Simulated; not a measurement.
# W2S4Li2, LDA with spin-orbit coupling: a self-consistent calculation at fixed positions

Program: an electronic-structure code (development build), plane waves with its own PAW datasets. The cell is a known structure type with other elements put in, at an estimated volume. It was generated, and needn't be a real material.

## Input

Lengths are in Å, energies in eV and positions fractional. Keys for the starting density, mixing and convergence are left out.

```yaml
crystal:
  lattice:
    - [1.74289, 3.01877, 6.071873]
    - [-1.74289, 3.01877, 0.0]
    - [1.74289, 3.01877, -6.071873]
  atoms:
    - { symbol: W, position: [0.0, 0.0, 0.0], spin: 1, spin_axis: [0.24894, 0.43117, -0.86725] }
    - { symbol: W, position: [0.5, 0.0, 0.5], spin: 1, spin_axis: [0.24894, 0.43117, -0.86725] }
    - { symbol: S, position: [0.279, 0.3334, 0.0543] }
    - { symbol: S, position: [0.779, 0.3334, 0.5543] }
    - { symbol: S, position: [0.221, 0.6666, 0.4457] }
    - { symbol: S, position: [0.721, 0.6666, 0.9457] }
    - { symbol: Li, position: [0.25, 0.0, 0.75] }
    - { symbol: Li, position: [0.75, 0.0, 0.25] }
kpoints:
  mp_grid: { grid: [4, 6, 4], shift: [0.0, 0.5, 0.0] }
magnetization:
  noncollinear: true
  spin_orbit: true
scf:
  occupations: { method: fermi_dirac, width: 0.0238 }
hamiltonian:
  pseudopotentials: { kind: paw_fr }
  xc: lda
basis:
  ecutwfc: 420
```

## Result

- Free energy: -24194.2468 eV per cell, -3024.2809 eV per atom (its zero depends on the PAW datasets)
- Energy extrapolated to zero smearing: -24194.2407 eV per cell
- Valence electrons: 58
- k-points at the start of the run: 48
- Spin: spinor wavefunctions, with every site's spin moment under 0.01 μB

Electrons near each atom are the smooth valence density's integral over a sphere (radii in Å: W 1.40, S 1.32, Li 1.40). The spheres may overlap, only waves up to 11 Å⁻¹ are summed, and the values aren't ionic charges.

| Atom | Electrons |
|---|---|
| W 1 | 12.62 |
| W 2 | 12.62 |
| S 3 | 5.60 |
| S 4 | 5.60 |
| S 5 | 5.60 |
| S 6 | 5.60 |
| Li 7 | 2.78 |
| Li 8 | 2.78 |

Long-wave Fourier components of the smooth valence density, as its integral over the cell times exp(-iG·r), in electrons:

| h k l | d, Å | Re | Im |
|---|---|---|---|
| 1 0 -1 | 6.072 | 21.5 | 0.00 |
| 2 0 -2 | 3.036 | 8.20 | 0.00 |
| 0 1 0 | 3.019 | 13.2 | 0.00 |
| 1 0 1 | 3.019 | 13.2 | 0.00 |
| 1 1 1 | 3.019 | 13.2 | 0.00 |
| 1 -1 -1 | 2.703 | 16.1 | 0.00 |
| 0 0 2 | 2.703 | 16.1 | 0.00 |
| 1 1 -1 | 2.703 | 1.40 | 0.00 |
| 2 0 0 | 2.703 | 1.40 | 0.00 |
| 0 1 2 | 2.703 | 1.41 | 0.00 |
| 2 1 0 | 2.703 | 16.1 | 0.00 |
| 2 -1 -2 | 2.141 | 15.1 | 0.00 |
| 3 0 -1 | 2.141 | 12.8 | 0.00 |
| 1 0 -3 | 2.141 | 15.1 | 0.00 |

This state isn't known to be the ground state.
